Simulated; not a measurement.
# C2Cl6F5Ge2, r2SCAN: a self-consistent calculation at fixed positions

Program: an electronic-structure code (development build), plane waves with its own PAW datasets. The cell is a crystal's, with a point defect. It was generated, and needn't be a real material.

## Input

Lengths are in Å, energies in eV and positions fractional. Keys for the starting density, mixing and convergence are left out.

```yaml
crystal:
  lattice:
    - [5.959774, 4.783441, -0.017788]
    - [5.983251, -4.812575, -0.028472]
    - [0.3278, -0.007822, -6.415236]
  atoms:
    - { symbol: C, position: [0.359811, 0.356509, 0.265791] }
    - { symbol: C, position: [0.659403, 0.644301, 0.752935] }
    - { symbol: Cl, position: [0.293721, 0.940712, 0.185999] }
    - { symbol: Cl, position: [0.03274, 0.697573, 0.804327] }
    - { symbol: Cl, position: [0.702412, 0.056673, 0.792314] }
    - { symbol: Cl, position: [0.946012, 0.298134, 0.190706] }
    - { symbol: F, position: [0.377082, 0.38487, 0.045502] }
    - { symbol: F, position: [0.641747, 0.626861, 0.953863] }
    - { symbol: Cl, position: [0.182025, 0.175381, 0.634043] }
    - { symbol: Cl, position: [0.849857, 0.818872, 0.359369] }
    - { symbol: Ge, position: [0.200112, 0.191027, 0.321927] }
    - { symbol: Ge, position: [0.807036, 0.817517, 0.673406] }
    - { symbol: F, position: [0.514498, 0.29682, 0.312794] }
    - { symbol: F, position: [0.48359, 0.698059, 0.694152] }
    - { symbol: F, position: [0.292414, 0.518633, 0.332095] }
kpoints:
  mp_grid: { grid: [3, 3, 3], shift: [0.0, 0.0, 0.5] }
magnetization:
  spin_polarized: false
scf:
  occupations: { method: gaussian, width: 0.1336 }
  lower_state_search: "off"
hamiltonian:
  pseudopotentials: { kind: paw }
  xc: r2scan
total_charge: 1
basis:
  ecutwfc: 500
```

## Result

- Free energy: -19660.5226 eV per cell, -1310.7015 eV per atom (its zero depends on the PAW datasets)
- Energy extrapolated to zero smearing: -19660.5178 eV per cell
- Valence electrons: 112
- k-points at the start of the run: 14
- Spin: not polarised

Electrons near each atom are the smooth valence density's integral over a sphere (radii in Å: C 1.06, Cl 1.28, F 0.96, Ge 1.40). The spheres may overlap, only waves up to 11 Å⁻¹ are summed, and the values aren't ionic charges.

| Atom | Electrons |
|---|---|
| C 1 | 5.98 |
| C 2 | 4.73 |
| Cl 3 | 6.24 |
| Cl 4 | 6.36 |
| Cl 5 | 6.28 |
| Cl 6 | 6.23 |
| F 7 | 6.82 |
| F 8 | 6.83 |
| Cl 9 | 6.34 |
| Cl 10 | 6.29 |
| Ge 11 | 13.83 |
| Ge 12 | 14.15 |
| F 13 | 7.03 |
| F 14 | 6.75 |
| F 15 | 6.89 |

Long-wave Fourier components of the smooth valence density, as its integral over the cell times exp(-iG·r), in electrons:

| h k l | d, Å | Re | Im |
|---|---|---|---|
| 0 1 0 | 7.494 | -1.55 | 0.75 |
| 1 0 0 | 7.459 | -4.86 | -6.16 |
| 0 0 1 | 6.414 | -6.61 | -5.94 |
| 1 1 0 | 5.963 | -18.8 | 7.88 |
| 0 1 1 | 4.962 | -44.7 | 6.47 |
| 1 0 1 | 4.944 | -38.1 | 5.13 |
| 1 -1 0 | 4.798 | 43.2 | 4.12 |
| 0 1 -1 | 4.788 | 26.2 | -5.62 |
| 1 0 -1 | 4.787 | 24.0 | 1.93 |
| 1 1 1 | 4.492 | 6.41 | -7.97 |
| 1 1 -1 | 4.252 | 9.63 | -1.71 |
| 1 -1 -1 | 3.846 | -2.61 | -2.17 |
| 1 -1 1 | 3.838 | -15.7 | -3.28 |
| 0 2 0 | 3.747 | -25.3 | -1.06 |

This state isn't known to be the ground state.
